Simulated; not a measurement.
# S8Cd2Ge2Li4, r2SCAN: a self-consistent calculation at fixed positions

Program: an electronic-structure code (development build), plane waves with its own PAW datasets. The cell is a crystal's, with a point defect. It was generated, and needn't be a real material.

## Input

Lengths are in Å, energies in eV and positions fractional. Keys for the starting density, mixing and convergence are left out.

```yaml
crystal:
  lattice:
    - [7.471089, 0.081046, 0.038064]
    - [0.071749, 6.663739, 0.056637]
    - [0.031332, 0.052659, 6.041993]
  atoms:
    - { symbol: S, position: [0.00201, 0.854851, 0.368956] }
    - { symbol: Cd, position: [0.498728, 0.143595, 0.868029] }
    - { symbol: Ge, position: [0.5, 0.821411, 0.377599] }
    - { symbol: Ge, position: [0.998174, 0.178613, 0.880183] }
    - { symbol: Li, position: [0.759043, 0.673617, 0.875643] }
    - { symbol: Li, position: [0.743514, 0.337066, 0.377615] }
    - { symbol: Li, position: [0.244322, 0.674824, 0.873521] }
    - { symbol: Li, position: [0.26021, 0.324837, 0.381139] }
    - { symbol: S, position: [0.996532, 0.860109, 0.766666] }
    - { symbol: S, position: [0.501097, 0.133404, 0.270233] }
    - { symbol: S, position: [0.729196, 0.668873, 0.251715] }
    - { symbol: Cd, position: [0.767142, 0.338419, 0.753406] }
    - { symbol: S, position: [0.267667, 0.664072, 0.257728] }
    - { symbol: S, position: [0.231997, 0.329162, 0.74321] }
    - { symbol: S, position: [0.499693, 0.804202, 0.730824] }
    - { symbol: S, position: [1.3e-05, 0.195077, 0.226916] }
kpoints:
  mp_grid: { grid: [3, 3, 3], shift: [0.5, 0.5, 0.5] }
magnetization:
  spin_polarized: false
scf:
  occupations: { method: fermi_dirac }
  lower_state_search: "off"
hamiltonian:
  pseudopotentials: { kind: paw }
  xc: r2scan
basis:
  ecutwfc: 500
```

## Result

- Free energy: -33213.4137 eV per cell, -2075.8384 eV per atom (its zero depends on the PAW datasets)
- Energy extrapolated to zero smearing: -33213.3221 eV per cell
- Valence electrons: 128
- k-points at the start of the run: 14
- Spin: not polarised

Electrons near each atom are the smooth valence density's integral over a sphere (radii in Å: S 1.32, Cd 1.40, Ge 1.40, Li 1.40). The spheres may overlap, only waves up to 11 Å⁻¹ are summed, and the values aren't ionic charges.

| Atom | Electrons |
|---|---|
| S 1 | 5.13 |
| Cd 2 | 19.00 |
| Ge 3 | 13.71 |
| Ge 4 | 13.86 |
| Li 5 | 3.27 |
| Li 6 | 3.21 |
| Li 7 | 3.16 |
| Li 8 | 3.27 |
| S 9 | 5.39 |
| S 10 | 5.53 |
| S 11 | 5.49 |
| Cd 12 | 19.19 |
| S 13 | 5.40 |
| S 14 | 5.52 |
| S 15 | 5.57 |
| S 16 | 5.50 |

Long-wave Fourier components of the smooth valence density, as the integral over the cell of the density times exp(-iG·r), in electrons:

| h k l | d, Å | Re | Im |
|---|---|---|---|
| 1 0 0 | 7.470 | -12.1 | 13.2 |
| 0 1 0 | 6.662 | 13.3 | -21.2 |
| 0 0 1 | 6.041 | 8.70 | 22.6 |
| 1 1 0 | 5.026 | 1.71 | -15.6 |
| 1 -1 0 | 4.920 | -18.8 | 2.00 |
| 1 0 1 | 4.720 | -6.97 | 5.17 |
| 1 0 -1 | 4.674 | 17.6 | -3.44 |
| 0 1 1 | 4.514 | 36.7 | -21.7 |
| 0 1 -1 | 4.438 | -25.8 | -19.7 |
| 1 1 1 | 3.901 | 0.28 | 14.2 |
| 1 1 -1 | 3.827 | -0.19 | -2.65 |
| 1 -1 -1 | 3.826 | -13.0 | 5.22 |
| 1 -1 1 | 3.804 | 11.4 | -17.4 |
| 2 0 0 | 3.735 | 20.5 | 2.90 |

This state isn't known to be the ground state.
